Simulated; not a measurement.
# Sb4Yb2Mg4, PBE: a self-consistent calculation at fixed positions

Program: an electronic-structure code (development build), plane waves with its own PAW datasets. The cell is strained, with displaced atoms. It was generated, and needn't be a real material.

## Input

Lengths are in Å, energies in eV and positions fractional. Keys for the starting density, mixing and convergence are left out.

```yaml
crystal:
  lattice:
    - [6.930094, 3.97073, -0.03822]
    - [-2.374731, 4.082793, 0.052888]
    - [4.578547, 0.000346, 7.487153]
  atoms:
    - { symbol: Sb, position: [0.216819, 0.132413, 0.238231] }
    - { symbol: Sb, position: [0.711772, 0.591011, 0.241031] }
    - { symbol: Sb, position: [0.293418, 0.390335, 0.7472] }
    - { symbol: Sb, position: [0.800262, 0.836822, 0.753623] }
    - { symbol: Yb, position: [0.997794, 0.991226, 0.99037] }
    - { symbol: Yb, position: [0.490267, 0.527874, 0.012235] }
    - { symbol: Mg, position: [0.023672, 0.350681, 0.631493] }
    - { symbol: Mg, position: [0.516715, 0.818553, 0.632374] }
    - { symbol: Mg, position: [0.487544, 0.178524, 0.359796] }
    - { symbol: Mg, position: [0.974141, 0.668953, 0.371214] }
kpoints:
  mp_grid: { grid: [3, 4, 3], shift: [0.0, 0.0, 0.5] }
magnetization:
  spin_polarized: false
scf:
  occupations: { method: fermi_dirac }
  lower_state_search: "off"
hamiltonian:
  pseudopotentials: { kind: paw }
  xc: pbe
basis:
  ecutwfc: 420
```

## Result

- Free energy: -61229.5368 eV per cell, -6122.9537 eV per atom (its zero depends on the PAW datasets)
- Energy extrapolated to zero smearing: -61229.4693 eV per cell
- Valence electrons: 148
- k-points at the start of the run: 19
- Spin: not polarised

Electrons near each atom are the smooth valence density's integral over a sphere (radii in Å: Sb 1.40, Yb 1.40, Mg 1.40). The spheres may overlap, only waves up to 11 Å⁻¹ are summed, and the values aren't ionic charges.

| Atom | Electrons |
|---|---|
| Sb 1 | 13.27 |
| Sb 2 | 13.29 |
| Sb 3 | 13.29 |
| Sb 4 | 13.31 |
| Yb 5 | 21.99 |
| Yb 6 | 22.00 |
| Mg 7 | 8.98 |
| Mg 8 | 8.88 |
| Mg 9 | 8.93 |
| Mg 10 | 8.90 |

Long-wave Fourier components of the smooth valence density, as its integral over the cell times exp(-iG·r), in electrons:

| h k l | d, Å | Re | Im |
|---|---|---|---|
| 0 0 1 | 7.531 | 21.4 | -0.49 |
| 1 0 0 | 7.084 | 0.04 | -0.94 |
| 1 0 1 | 7.029 | 0.59 | 3.39 |
| 0 1 0 | 4.535 | -6.58 | 5.41 |
| 0 1 -1 | 4.477 | 7.95 | 3.02 |
| 1 0 -1 | 4.269 | -0.83 | -4.82 |
| 1 0 2 | 4.233 | -1.27 | 4.95 |
| 1 -1 1 | 4.076 | 3.04 | 4.46 |
| 1 1 0 | 4.054 | -2.51 | -1.18 |
| 2 0 1 | 3.993 | -0.05 | 3.44 |
| 0 0 2 | 3.765 | -8.76 | -3.34 |
| 1 -1 0 | 3.622 | 59.3 | -0.89 |
| 1 1 1 | 3.591 | 29.9 | -4.44 |
| 1 -1 2 | 3.549 | 29.1 | 6.02 |

This state isn't known to be the ground state.
